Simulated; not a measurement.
# V2C2O6, PBEsol +U: a self-consistent calculation at fixed positions

Program: an electronic-structure code (development build), plane waves with its own PAW datasets. The cell is a known structure type with other elements put in, at an estimated volume. It was generated, and needn't be a real material.

## Input

Lengths are in Å, energies in eV and positions fractional. Keys for the starting density, mixing and convergence are left out.

```yaml
crystal:
  lattice:
    - [2.32016575, 4.01864346, 0.0]
    - [-2.32016575, 4.01864346, 0.0]
    - [0.0, -2.67909191, 5.12344224]
  atoms:
    - { symbol: V, position: [0.0, 0.0, 0.0], spin: 2.0 }
    - { symbol: V, position: [0.5, 0.5, 0.5], spin: 2.0 }
    - { symbol: C, position: [0.25, 0.25, 0.75] }
    - { symbol: C, position: [0.75, 0.75, 0.25] }
    - { symbol: O, position: [0.5114, 0.9886, 0.75] }
    - { symbol: O, position: [0.25, 0.5114, 0.75] }
    - { symbol: O, position: [0.9886, 0.25, 0.75] }
    - { symbol: O, position: [0.4886, 0.0114, 0.25] }
    - { symbol: O, position: [0.75, 0.4886, 0.25] }
    - { symbol: O, position: [0.0114, 0.75, 0.25] }
kpoints:
  mp_grid: { grid: [5, 5, 4], shift: [0.5, 0.5, 0.5] }
magnetization:
  spin_polarized: true
scf:
  occupations: { method: cold, width: 0.0154 }
hamiltonian:
  pseudopotentials: { kind: paw }
  xc: pbesol
  hubbard:
    projectors: all-electron-ortho-atomic
    sites:
      - { species: V, l: d, u_eff: 4.09 }
      - { species: O, l: p, u_eff: 5.71 }
    v: [{ species: [V, O], l: [d, p], v: 0.52, r_cut: 2.591 }]
basis:
  ecutwfc: 420
```

## Result

- Free energy: -9611.9073 eV per cell, -961.1907 eV per atom (its zero depends on the PAW datasets)
- Energy extrapolated to zero smearing: -9611.9073 eV per cell
- Valence electrons: 70
- k-points at the start of the run: 30
- Spin: collinear
- Total spin moment of the cell: about 6.0 μB

Electrons near each atom are the smooth valence density's integral over a sphere (radii in Å: V 1.40, C 1.06, O 0.95). The spheres may overlap, only waves up to 11 Å⁻¹ are summed, and the values aren't ionic charges. The spin moments are the program's own, from other spheres that don't overlap.

| Atom | Electrons | Spin moment, μB |
|---|---|---|
| V 1 | 12.08 | 2.30 |
| V 2 | 12.08 | 2.30 |
| C 3 | 6.88 | 0.01 |
| C 4 | 6.88 | 0.01 |
| O 5 | 6.17 | -0.01 |
| O 6 | 6.17 | -0.01 |
| O 7 | 6.17 | -0.01 |
| O 8 | 6.17 | -0.01 |
| O 9 | 6.17 | -0.01 |
| O 10 | 6.17 | -0.01 |

Long-wave Fourier components of the smooth valence density, as its integral over the cell times exp(-iG·r), in electrons:

| h k l | d, Å | Re | Im |
|---|---|---|---|
| 0 1 -1 | 3.561 | 5.46 | 0.00 |
| 1 0 -1 | 3.561 | 5.46 | 0.00 |
| 1 1 0 | 3.561 | 5.46 | 0.00 |
| 0 1 1 | 2.777 | 26.7 | 0.00 |
| 1 0 1 | 2.777 | 26.7 | 0.00 |
| 1 1 -2 | 2.777 | 26.7 | 0.00 |
| 0 0 2 | 2.562 | -12.7 | 0.00 |
| 1 -1 0 | 2.320 | 7.94 | 0.00 |
| 2 1 -1 | 2.320 | 7.94 | 0.00 |
| 1 2 -1 | 2.320 | 7.94 | 0.00 |
| 1 2 -2 | 2.114 | 14.1 | 0.00 |
| 1 -1 1 | 2.114 | -14.1 | 0.00 |
| 1 -1 -1 | 2.114 | 14.1 | 0.00 |
| 2 1 0 | 2.114 | 14.1 | 0.00 |

This state isn't known to be the ground state.
